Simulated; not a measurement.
# CrO2H, PBE: a self-consistent calculation at fixed positions

Program: an electronic-structure code (development build), plane waves with its own PAW datasets. The cell is a known structure type with other elements put in, at an estimated volume. It was generated, and needn't be a real material.

## Input

Lengths are in Å, energies in eV and positions fractional. Keys for the starting density, mixing and convergence are left out.

```yaml
crystal:
  lattice:
    - [2.86300043, 0.0, 0.0]
    - [-1.43150022, 2.47943328, 0.0]
    - [-1.43150022, 0.82647413, 4.40178116]
  atoms:
    - { symbol: Cr, position: [0.0, 0.0, 0.0], spin: 3, spin_axis: [1.0, 0.0, 0.0] }
    - { symbol: O, position: [0.4051, 0.5949, 0.2153] }
    - { symbol: O, position: [0.5949, 0.4051, 0.7847] }
    - { symbol: H, position: [0.5, 0.5, 0.5] }
kpoints:
  mp_grid: { grid: [7, 7, 4], shift: [0.0, 0.0, 0.0] }
magnetization:
  noncollinear: true
  spin_orbit: false
  spin_spiral: { q: [-0.034, 0.29, -0.279] }
scf:
  occupations: { method: fermi_dirac }
hamiltonian:
  pseudopotentials: { kind: paw }
  xc: pbe
basis:
  ecutwfc: 420
```

## Result

- Free energy: -4529.5243 eV per cell, -1132.3811 eV per atom (its zero depends on the PAW datasets)
- Energy extrapolated to zero smearing: -4529.5242 eV per cell
- Valence electrons: 27
- k-points at the start of the run: 99
- Spin: spinor wavefunctions

Electrons near each atom are the smooth valence density's integral over a sphere (radii in Å: Cr 1.40, O 0.95, H 0.66). The spheres may overlap, only waves up to 11 Å⁻¹ are summed, and the values aren't ionic charges. The spin moments are the program's own, under a smooth weight round each atom that overlaps its neighbours', so an atom can show some of a neighbour's spin and they needn't add up to the total. Each is in the spiral's frame at its atom.

| Atom | Electrons | Spin moment (x, y, z), μB |
|---|---|---|
| Cr 1 | 14.95 | 2.47, 0.00, 0.00 |
| O 2 | 5.89 | 0.29, 0.20, 0.00 |
| O 3 | 5.89 | 0.29, -0.20, 0.00 |
| H 4 | 0.74 | 0.01, 0.00, 0.00 |

Long-wave Fourier components of the smooth valence density, as its integral over the cell times exp(-iG·r), in electrons:

| h k l | d, Å | Re | Im |
|---|---|---|---|
| 0 0 1 | 4.402 | 12.9 | 0.00 |
| 0 1 0 | 2.437 | 1.30 | 0.00 |
| 1 0 0 | 2.437 | 1.29 | 0.00 |
| 1 -1 -1 | 2.437 | 1.29 | 0.00 |
| 0 1 1 | 2.321 | 10.8 | 0.00 |
| 1 -1 0 | 2.321 | 10.8 | 0.00 |
| 1 0 -1 | 2.321 | 10.8 | 0.00 |
| 0 0 2 | 2.201 | 1.43 | 0.00 |
| 0 1 -1 | 1.983 | 2.53 | 0.00 |
| 1 0 1 | 1.983 | 2.52 | 0.00 |
| 1 -1 -2 | 1.983 | 2.52 | 0.00 |
| 1 -1 1 | 1.808 | 10.8 | 0.00 |
| 0 1 2 | 1.808 | 10.8 | 0.00 |
| 1 0 -2 | 1.808 | 10.8 | 0.00 |

This state isn't known to be the ground state.
